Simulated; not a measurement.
# Bi2ILaO4, PBE: a self-consistent calculation at fixed positions

Program: an electronic-structure code (development build), plane waves with its own PAW datasets. The cell is a known structure type with other elements put in, at an estimated volume. It was generated, and needn't be a real material.

## Input

Lengths are in Å, energies in eV and positions fractional. Keys for the starting density, mixing and convergence are left out.

```yaml
crystal:
  lattice:
    - [3.996225, 0.0, 0.0]
    - [0.0, 3.996225, 0.0]
    - [0.0, 0.0, 9.783124]
  atoms:
    - { symbol: Bi, position: [0.5, 0.5, 0.7409] }
    - { symbol: Bi, position: [0.5, 0.5, 0.2591] }
    - { symbol: I, position: [0.0, 0.0, 0.5] }
    - { symbol: La, position: [0.0, 0.0, 0.0] }
    - { symbol: O, position: [0.5, 0.0, 0.857] }
    - { symbol: O, position: [0.0, 0.5, 0.857] }
    - { symbol: O, position: [0.5, 0.0, 0.143] }
    - { symbol: O, position: [0.0, 0.5, 0.143] }
kpoints:
  mp_grid: { grid: [5, 5, 2], shift: [0.5, 0.5, 0.0] }
magnetization:
  spin_polarized: false
scf:
  occupations: { method: fermi_dirac }
  lower_state_search: "off"
hamiltonian:
  pseudopotentials: { kind: paw }
  xc: pbe
total_charge: -2
basis:
  ecutwfc: 420
```

## Result

- Free energy: -40807.0812 eV per cell, -5100.8852 eV per atom (its zero depends on the PAW datasets)
- Energy extrapolated to zero smearing: -40807.0207 eV per cell
- Valence electrons: 84
- k-points at the start of the run: 12
- Spin: not polarised

Electrons near each atom are the smooth valence density's integral over a sphere (radii in Å: Bi 1.40, I 1.40, La 1.40, O 0.95). The spheres may overlap, only waves up to 11 Å⁻¹ are summed, and the values aren't ionic charges.

| Atom | Electrons |
|---|---|
| Bi 1 | 12.89 |
| Bi 2 | 12.89 |
| I 3 | 15.24 |
| La 4 | 8.46 |
| O 5 | 5.71 |
| O 6 | 5.71 |
| O 7 | 5.71 |
| O 8 | 5.71 |

Long-wave Fourier components of the smooth valence density, as its integral over the cell times exp(-iG·r), in electrons:

| h k l | d, Å | Re | Im |
|---|---|---|---|
| 0 0 1 | 9.783 | 6.80 | 0.00 |
| 0 0 2 | 4.892 | -6.41 | 0.00 |
| 0 1 0 | 3.996 | -1.70 | 0.00 |
| 1 0 0 | 3.996 | -1.70 | 0.00 |
| 0 1 1 | 3.700 | -5.17 | 0.00 |
| 0 1 -1 | 3.700 | -5.17 | 0.00 |
| 1 0 1 | 3.700 | -5.17 | 0.00 |
| 1 0 -1 | 3.700 | -5.17 | 0.00 |
| 0 0 3 | 3.261 | -20.3 | 0.00 |
| 0 1 2 | 3.095 | 30.9 | 0.00 |
| 0 1 -2 | 3.095 | 30.9 | 0.00 |
| 1 0 2 | 3.095 | 30.9 | 0.00 |
| 1 0 -2 | 3.095 | 30.9 | 0.00 |
| 1 1 0 | 2.826 | 10.6 | 0.00 |

This state isn't known to be the ground state.
